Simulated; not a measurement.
# Sb2Mg4, a composed functional: a self-consistent calculation at fixed positions

Program: an electronic-structure code (development build), plane waves with its own PAW datasets. The cell is a known structure type with other elements put in, at an estimated volume. It was generated, and needn't be a real material.

## Input

Lengths are in Å, energies in eV and positions fractional. Keys for the starting density, mixing and convergence are left out.

```yaml
crystal:
  lattice:
    - [0.0, 3.42277, 3.42277]
    - [3.42277, 0.0, 3.42277]
    - [3.42277, 3.42277, 0.0]
  atoms:
    - { symbol: Sb, position: [0.0, 0.0, 0.0] }
    - { symbol: Sb, position: [0.25, 0.25, 0.25] }
    - { symbol: Mg, position: [0.625, 0.625, 0.625] }
    - { symbol: Mg, position: [0.125, 0.625, 0.625] }
    - { symbol: Mg, position: [0.625, 0.625, 0.125] }
    - { symbol: Mg, position: [0.625, 0.125, 0.625] }
kpoints:
  mp_grid: { grid: [5, 5, 5], shift: [0.0, 0.0, 0.0] }
magnetization:
  spin_polarized: false
scf:
  occupations: { method: fermi_dirac, width: 0.0203 }
  lower_state_search: "off"
hamiltonian:
  pseudopotentials: { kind: paw }
  xc: { exchange: r2scan, correlation: pbe }
basis:
  ecutwfc: 500
```

## Result

- Free energy: -20693.4751 eV per cell, -3448.9125 eV per atom (its zero depends on the PAW datasets)
- Energy extrapolated to zero smearing: -20693.4726 eV per cell
- Valence electrons: 70
- k-points at the start of the run: 10
- Spin: not polarised

Electrons near each atom are the smooth valence density's integral over a sphere (radii in Å: Sb 1.40, Mg 1.40). The spheres may overlap, only waves up to 11 Å⁻¹ are summed, and the values aren't ionic charges.

| Atom | Electrons |
|---|---|
| Sb 1 | 13.64 |
| Sb 2 | 13.64 |
| Mg 3 | 9.90 |
| Mg 4 | 9.90 |
| Mg 5 | 9.90 |
| Mg 6 | 9.90 |

Long-wave Fourier components of the smooth valence density, as its integral over the cell times exp(-iG·r), in electrons:

| h k l | d, Å | Re | Im |
|---|---|---|---|
| 0 0 1 | 3.952 | -0.57 | 0.57 |
| 0 1 0 | 3.952 | -0.57 | 0.57 |
| 1 0 0 | 3.952 | -0.57 | 0.57 |
| 1 1 1 | 3.952 | -0.57 | -0.57 |
| 0 1 -1 | 2.420 | 14.8 | 0.00 |
| 1 0 -1 | 2.420 | 14.8 | 0.00 |
| 1 1 2 | 2.420 | 14.8 | 0.00 |
| 1 2 1 | 2.420 | 14.8 | 0.00 |
| 1 -1 0 | 2.420 | 14.8 | 0.00 |
| 2 1 1 | 2.420 | 14.8 | 0.00 |
| 0 1 2 | 2.064 | 14.2 | 14.2 |
| 0 2 1 | 2.064 | 14.2 | 14.2 |
| 1 0 2 | 2.064 | 14.2 | 14.2 |
| 1 1 -1 | 2.064 | 14.2 | -14.2 |

This state isn't known to be the ground state.
